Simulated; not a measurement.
# TmSi2Ru2, r2SCAN: a self-consistent calculation at fixed positions

Program: an electronic-structure code (development build), plane waves with its own PAW datasets. The cell is strained, with displaced atoms. It was generated, and needn't be a real material.

## Input

Lengths are in Å, energies in eV and positions fractional. Keys for the starting density, mixing and convergence are left out.

```yaml
crystal:
  lattice:
    - [0.011785, 4.059769, 0.022376]
    - [4.062471, 0.011785, 0.007196]
    - [2.028904, 2.010204, -4.636113]
  atoms:
    - { symbol: Tm, position: [0.009493, 0.000505, 0.03117] }
    - { symbol: Si, position: [0.362717, 0.336881, 0.236349] }
    - { symbol: Si, position: [0.68646, 0.609727, 0.756231] }
    - { symbol: Ru, position: [0.736576, 0.271293, 0.454339] }
    - { symbol: Ru, position: [0.292549, 0.796596, 0.476747] }
kpoints:
  mp_grid: { grid: [5, 5, 4], shift: [0.5, 0.5, 0.5] }
magnetization:
  spin_polarized: false
scf:
  occupations: { method: fermi_dirac }
  lower_state_search: standard
hamiltonian:
  pseudopotentials: { kind: paw }
  xc: r2scan
basis:
  ecutwfc: 500
```

## Result

- Free energy: -25983.7424 eV per cell, -5196.7485 eV per atom (its zero depends on the PAW datasets)
- Energy extrapolated to zero smearing: -25983.5693 eV per cell
- Valence electrons: 63
- k-points at the start of the run: 50
- Spin: not polarised

Electrons near each atom are the smooth valence density's integral over a sphere (radii in Å: Tm 1.40, Si 1.40, Ru 1.40). The spheres may overlap, only waves up to 11 Å⁻¹ are summed, and the values aren't ionic charges.

| Atom | Electrons |
|---|---|
| Tm 1 | 21.01 |
| Si 2 | 4.82 |
| Si 3 | 3.91 |
| Ru 4 | 15.65 |
| Ru 5 | 15.74 |

Long-wave Fourier components of the smooth valence density, as the integral over the cell of the density times exp(-iG·r), in electrons:

| h k l | d, Å | Re | Im |
|---|---|---|---|
| 0 0 1 | 4.651 | -6.03 | -9.31 |
| 1 0 0 | 3.736 | 11.8 | -0.42 |
| 0 1 0 | 3.728 | 17.1 | -0.87 |
| 0 1 1 | 3.718 | 11.0 | -4.05 |
| 1 0 1 | 3.706 | 19.4 | -3.32 |
| 1 1 1 | 2.880 | -0.93 | -2.27 |
| 1 -1 0 | 2.863 | -1.27 | -3.81 |
| 1 0 -1 | 2.477 | 16.2 | 1.20 |
| 0 1 -1 | 2.469 | 14.2 | 2.83 |
| 0 1 2 | 2.461 | 16.7 | -4.40 |
| 1 1 0 | 2.460 | 27.9 | -5.45 |
| 1 0 2 | 2.451 | 8.30 | -7.71 |
| 1 -1 -1 | 2.444 | 29.0 | 0.53 |
| 1 1 2 | 2.437 | 26.8 | -4.16 |

This state isn't known to be the ground state. Spin polarisation was switched off, and a magnetic state may lie much lower.
